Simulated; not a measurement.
# O2ErRb, PBE: a self-consistent calculation at fixed positions

Program: an electronic-structure code (development build), plane waves with its own PAW datasets. The cell is strained, with displaced atoms. It was generated, and needn't be a real material.

## Input

Lengths are in Å, energies in eV and positions fractional. Keys for the starting density, mixing and convergence are left out.

```yaml
crystal:
  lattice:
    - [3.413084, -0.023455, 0.025291]
    - [-1.726854, 2.924217, 0.055371]
    - [-1.665908, 1.129769, 6.635717]
  atoms:
    - { symbol: O, position: [0.217288, 0.761678, 0.691697] }
    - { symbol: O, position: [0.833561, 0.158227, 0.382777] }
    - { symbol: Er, position: [0.500019, 0.507822, 0.504979] }
    - { symbol: Rb, position: [0.025019, 0.987673, 0.026233] }
kpoints:
  mp_grid: { grid: [6, 6, 3], shift: [0.5, 0.5, 0.5] }
magnetization:
  spin_polarized: false
scf:
  occupations: { method: fermi_dirac }
  lower_state_search: "off"
hamiltonian:
  pseudopotentials: { kind: paw }
  xc: pbe
basis:
  ecutwfc: 420
```

## Result

- Free energy: -16491.5959 eV per cell, -4122.8990 eV per atom (its zero depends on the PAW datasets)
- Energy extrapolated to zero smearing: -16491.3452 eV per cell
- Valence electrons: 43
- k-points at the start of the run: 54
- Spin: not polarised

Electrons near each atom are the smooth valence density's integral over a sphere (radii in Å: O 0.95, Er 1.40, Rb 1.40). The spheres may overlap, only waves up to 11 Å⁻¹ are summed, and the values aren't ionic charges.

| Atom | Electrons |
|---|---|
| O 1 | 5.62 |
| O 2 | 5.81 |
| Er 3 | 20.58 |
| Rb 4 | 7.51 |

Long-wave Fourier components of the smooth valence density, as its integral over the cell times exp(-iG·r), in electrons:

| h k l | d, Å | Re | Im |
|---|---|---|---|
| 0 0 1 | 6.620 | -18.9 | 1.01 |
| 0 0 2 | 3.310 | 16.6 | -0.83 |
| 1 -1 -1 | 2.934 | -11.0 | -1.29 |
| 1 0 0 | 2.909 | -7.09 | -1.13 |
| 0 1 0 | 2.861 | -7.39 | 1.68 |
| 1 -1 0 | 2.831 | 11.5 | 2.50 |
| 0 1 1 | 2.828 | 9.29 | -1.60 |
| 1 0 -1 | 2.779 | 9.13 | -0.16 |
| 1 0 1 | 2.561 | 20.4 | -3.26 |
| 1 -1 -2 | 2.555 | 23.2 | 2.15 |
| 0 1 -1 | 2.462 | 19.7 | 2.76 |
| 0 1 2 | 2.400 | -3.77 | -0.60 |
| 1 -1 1 | 2.363 | -3.84 | -5.61 |
| 1 0 -2 | 2.316 | -4.10 | 1.35 |

This state isn't known to be the ground state.
